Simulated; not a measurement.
# BeSe, PBE0 with spin-orbit coupling: a self-consistent calculation at fixed positions

Program: an electronic-structure code (development build), plane waves with its own PAW datasets. The cell is a known structure type with other elements put in, at an estimated volume. It was generated, and needn't be a real material.

## Input

Lengths are in Å, energies in eV and positions fractional. Keys for the starting density, mixing and convergence are left out.

```yaml
crystal:
  lattice:
    - [0.0, 2.570859, 2.570859]
    - [2.570859, 0.0, 2.570859]
    - [2.570859, 2.570859, 0.0]
  atoms:
    - { symbol: Be, position: [0.0, 0.0, 0.0] }
    - { symbol: Se, position: [0.25, 0.25, 0.25] }
kpoints:
  mp_grid: { grid: [4, 4, 4], shift: [0, 0, 0] }
magnetization:
  noncollinear: true
  spin_orbit: true
scf:
  occupations: { method: fermi_dirac }
hamiltonian:
  pseudopotentials: { kind: paw_fr }
  xc: pbe0
basis:
  ecutwfc: 420
```

## Result

The hybrid ran on the mesh above. Its free energy and density were then corrected to a 6×6×6 mesh, by adding the change that a PBE run showed between the two meshes.

- Free energy: -5564.4030 eV per cell, -2782.2015 eV per atom (its zero depends on the PAW datasets)
- Valence electrons: 18
- k-points at the start of the run: 8
- Spin: spinor wavefunctions, with every site's spin moment under 0.01 μB

Electrons near each atom are the smooth valence density's integral over a sphere (radii in Å: Be 1.31, Se 1.40). The spheres may overlap, only waves up to 11 Å⁻¹ are summed, and the values aren't ionic charges.

| Atom | Electrons |
|---|---|
| Be 1 | 2.15 |
| Se 2 | 15.28 |

Long-wave Fourier components of the smooth valence density, as its integral over the cell times exp(-iG·r), in electrons:

| h k l | d, Å | Re | Im |
|---|---|---|---|
| 0 0 1 | 2.969 | 0.53 | -10.9 |
| 0 1 0 | 2.969 | 0.53 | -10.9 |
| 1 0 0 | 2.969 | 0.53 | -10.9 |
| 1 1 1 | 2.969 | 0.53 | 10.9 |
| 0 1 1 | 2.571 | -9.46 | 0.00 |
| 1 0 1 | 2.571 | -9.46 | 0.00 |
| 1 1 0 | 2.571 | -9.46 | 0.00 |
| 0 1 -1 | 1.818 | 7.00 | 0.00 |
| 1 0 -1 | 1.818 | 7.00 | 0.00 |
| 1 1 2 | 1.818 | 7.00 | 0.00 |
| 1 2 1 | 1.818 | 7.00 | 0.00 |
| 1 -1 0 | 1.818 | 7.00 | 0.00 |
| 2 1 1 | 1.818 | 7.00 | 0.00 |
| 0 1 2 | 1.550 | -0.11 | 5.79 |

This state isn't known to be the ground state.
